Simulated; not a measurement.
# YbBi2Mg2, r2SCAN with spin-orbit coupling: a self-consistent calculation at fixed positions

Program: an electronic-structure code (development build), plane waves with its own PAW datasets. The cell is strained, with displaced atoms. It was generated, and needn't be a real material.

## Input

Lengths are in Å, energies in eV and positions fractional. Keys for the starting density, mixing and convergence are left out.

```yaml
crystal:
  lattice:
    - [2.373935, 4.076813, -0.00196]
    - [-2.349797, 4.062877, 0.010794]
    - [-0.020634, 0.008251, 7.5823]
  atoms:
    - { symbol: Yb, position: [0.011116, 0.996063, 0.993269] }
    - { symbol: Bi, position: [0.653124, 0.684266, 0.236615] }
    - { symbol: Bi, position: [0.374592, 0.330324, 0.748595] }
    - { symbol: Mg, position: [0.647268, 0.679709, 0.642608] }
    - { symbol: Mg, position: [0.347602, 0.340399, 0.376608] }
kpoints:
  mp_grid: { grid: [5, 5, 3], shift: [0.5, 0.0, 0.5] }
magnetization:
  noncollinear: true
  spin_orbit: true
scf:
  occupations: { method: fermi_dirac, width: 0.0112 }
hamiltonian:
  pseudopotentials: { kind: paw_fr }
  xc: r2scan
basis:
  ecutwfc: 500
```

## Result

- Free energy: -42392.1543 eV per cell, -8478.4309 eV per atom (its zero depends on the PAW datasets)
- Energy extrapolated to zero smearing: -42392.1529 eV per cell
- Valence electrons: 74
- k-points at the start of the run: 38
- Spin: spinor wavefunctions, with every site's spin moment under 0.01 μB

Electrons near each atom are the smooth valence density's integral over a sphere (radii in Å: Yb 1.40, Bi 1.40, Mg 1.40). The spheres may overlap, only waves up to 11 Å⁻¹ are summed, and the values aren't ionic charges.

| Atom | Electrons |
|---|---|
| Yb 1 | 21.98 |
| Bi 2 | 13.12 |
| Bi 3 | 13.19 |
| Mg 4 | 8.92 |
| Mg 5 | 8.87 |

Long-wave Fourier components of the smooth valence density, as its integral over the cell times exp(-iG·r), in electrons:

| h k l | d, Å | Re | Im |
|---|---|---|---|
| 0 0 1 | 7.582 | 10.8 | 1.70 |
| 1 0 0 | 4.096 | -3.79 | -0.31 |
| 0 1 0 | 4.075 | 2.10 | 1.38 |
| 1 1 0 | 4.070 | 3.93 | 0.59 |
| 0 0 2 | 3.791 | -2.84 | -0.08 |
| 1 0 -1 | 3.609 | 18.1 | 1.15 |
| 1 0 1 | 3.598 | 29.1 | -0.94 |
| 0 1 1 | 3.598 | 29.9 | 1.84 |
| 1 1 1 | 3.589 | 14.9 | -0.07 |
| 1 1 -1 | 3.583 | 28.8 | -4.70 |
| 0 1 -1 | 3.581 | 15.6 | 1.25 |
| 1 0 -2 | 2.787 | 13.9 | -5.35 |
| 0 1 2 | 2.784 | 35.3 | -0.21 |
| 1 0 2 | 2.777 | 37.5 | -0.91 |

This state isn't known to be the ground state.
